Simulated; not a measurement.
# Mn2Cr4S8, r2SCAN: a self-consistent calculation at fixed positions

Program: an electronic-structure code (development build), plane waves with its own PAW datasets. The cell is strained, with displaced atoms. It was generated, and needn't be a real material.

## Input

Lengths are in Å, energies in eV and positions fractional. Keys for the starting density, mixing and convergence are left out.

```yaml
crystal:
  lattice:
    - [-0.360342, 5.509064, 5.178218]
    - [5.005359, -0.093596, 4.911472]
    - [4.971355, 5.208316, -0.059593]
  atoms:
    - { symbol: Mn, position: [0.004212, 0.007178, 0.992145] }
    - { symbol: Mn, position: [0.256611, 0.25007, 0.246967] }
    - { symbol: Cr, position: [0.628492, 0.623946, 0.610472] }
    - { symbol: Cr, position: [0.109388, 0.609987, 0.63488] }
    - { symbol: Cr, position: [0.616914, 0.637547, 0.115082] }
    - { symbol: Cr, position: [0.62265, 0.124258, 0.604713] }
    - { symbol: S, position: [0.365018, 0.379315, 0.403327] }
    - { symbol: S, position: [0.409424, 0.855711, 0.860158] }
    - { symbol: S, position: [0.393092, 0.367827, 0.847975] }
    - { symbol: S, position: [0.866135, 0.41778, 0.858205] }
    - { symbol: S, position: [0.842648, 0.379761, 0.395489] }
    - { symbol: S, position: [0.868436, 0.864291, 0.844498] }
    - { symbol: S, position: [0.366852, 0.857546, 0.39389] }
    - { symbol: S, position: [0.864041, 0.872378, 0.412593] }
kpoints:
  mp_grid: { grid: [3, 3, 3], shift: [0.0, 0.0, 0.5] }
magnetization:
  spin_polarized: false
scf:
  occupations: { method: fermi_dirac }
  lower_state_search: "off"
hamiltonian:
  pseudopotentials: { kind: paw }
  xc: r2scan
basis:
  ecutwfc: 500
```

## Result

- Free energy: -28583.5287 eV per cell, -2041.6806 eV per atom (its zero depends on the PAW datasets)
- Energy extrapolated to zero smearing: -28583.1046 eV per cell
- Valence electrons: 134
- k-points at the start of the run: 14
- Spin: not polarised

Electrons near each atom are the smooth valence density's integral over a sphere (radii in Å: Mn 1.40, Cr 1.40, S 1.32). The spheres may overlap, only waves up to 11 Å⁻¹ are summed, and the values aren't ionic charges.

| Atom | Electrons |
|---|---|
| Mn 1 | 14.02 |
| Mn 2 | 14.27 |
| Cr 3 | 13.13 |
| Cr 4 | 13.27 |
| Cr 5 | 13.01 |
| Cr 6 | 13.23 |
| S 7 | 5.38 |
| S 8 | 5.32 |
| S 9 | 5.31 |
| S 10 | 5.41 |
| S 11 | 5.31 |
| S 12 | 5.32 |
| S 13 | 5.30 |
| S 14 | 5.37 |

Long-wave Fourier components of the smooth valence density, as the integral over the cell of the density times exp(-iG·r), in electrons:

| h k l | d, Å | Re | Im |
|---|---|---|---|
| 1 0 0 | 6.373 | -6.35 | 6.43 |
| 0 1 0 | 5.944 | -6.14 | 5.39 |
| 0 0 1 | 5.917 | -8.70 | 8.07 |
| 1 1 1 | 5.812 | -4.54 | -9.32 |
| 1 0 1 | 5.391 | -0.99 | 0.58 |
| 0 1 1 | 5.151 | -1.13 | -0.39 |
| 1 1 0 | 5.064 | -3.67 | -0.35 |
| 1 -1 0 | 3.867 | 23.7 | -0.11 |
| 2 1 1 | 3.760 | 23.5 | -2.93 |
| 1 0 -1 | 3.728 | 23.4 | -4.94 |
| 0 1 -1 | 3.627 | 23.1 | 2.81 |
| 1 1 2 | 3.596 | 23.3 | 0.63 |
| 1 2 1 | 3.505 | 22.7 | -1.02 |
| 2 0 1 | 3.343 | 24.7 | 26.1 |

This state isn't known to be the ground state. Spin polarisation was switched off, and a magnetic state may lie much lower.
